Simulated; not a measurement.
# Li4Se2, PBEsol: a self-consistent calculation at fixed positions

Program: an electronic-structure code (development build), plane waves with its own PAW datasets. The cell is a known structure type with other elements put in, at an estimated volume, with no exact symmetry. It was generated, and needn't be a real material.

## Input

Lengths are in Å, energies in eV and positions fractional. Keys for the starting density, mixing and convergence are left out.

```yaml
crystal:
  lattice:
    - [-5.76970348, 2.93750009, 2.85687546]
    - [2.88710549, 0.01432964, 2.84705332]
    - [2.85555595, 2.83302834, 0.04588017]
  atoms:
    - { symbol: Li, position: [0.131509, 0.332353, 0.437087] }
    - { symbol: Li, position: [0.639291, 0.956548, 0.870403] }
    - { symbol: Li, position: [0.374455, 0.089858, 0.156137] }
    - { symbol: Li, position: [0.85053, 0.572376, 0.698999] }
    - { symbol: Se, position: [0.013726, 0.031837, 0.97578] }
    - { symbol: Se, position: [0.495234, 0.427792, 0.559768] }
kpoints:
  mp_grid: { grid: [3, 5, 5], shift: [0.0, 0.0, 0.0] }
magnetization:
  spin_polarized: false
scf:
  occupations: { method: tetrahedron }
  lower_state_search: "off"
hamiltonian:
  pseudopotentials: { kind: paw }
  xc: pbesol
basis:
  ecutwfc: 420
```

## Result

- Free energy: -11666.7686 eV per cell, -1944.4614 eV per atom (its zero depends on the PAW datasets)
- Valence electrons: 44
- k-points at the start of the run: 38
- Spin: not polarised

Electrons near each atom are the smooth valence density's integral over a sphere (radii in Å: Li 1.40, Se 1.40). The spheres may overlap, only waves up to 11 Å⁻¹ are summed, and the values aren't ionic charges.

| Atom | Electrons |
|---|---|
| Li 1 | 3.24 |
| Li 2 | 3.29 |
| Li 3 | 3.10 |
| Li 4 | 3.03 |
| Se 5 | 15.24 |
| Se 6 | 15.28 |

Long-wave Fourier components of the smooth valence density, as its integral over the cell times exp(-iG·r), in electrons:

| h k l | d, Å | Re | Im |
|---|---|---|---|
| 1 0 0 | 6.676 | -0.23 | -1.39 |
| 1 -1 -1 | 3.463 | -0.90 | -0.04 |
| 0 1 0 | 3.415 | 1.79 | -9.03 |
| 0 0 1 | 3.403 | 0.69 | 7.13 |
| 2 0 0 | 3.338 | 22.2 | -1.38 |
| 0 1 1 | 3.317 | 24.3 | 0.15 |
| 1 -1 0 | 3.294 | 21.2 | -3.68 |
| 1 0 -1 | 3.246 | 22.9 | 2.07 |
| 2 -1 -1 | 2.878 | 14.2 | -2.91 |
| 1 0 1 | 2.855 | 13.6 | -1.12 |
| 1 1 0 | 2.837 | 12.8 | 1.31 |
| 1 1 1 | 2.642 | -0.37 | -1.74 |
| 2 -1 0 | 2.640 | 1.89 | 3.54 |
| 2 0 -1 | 2.597 | 0.00 | -5.77 |

This state isn't known to be the ground state.
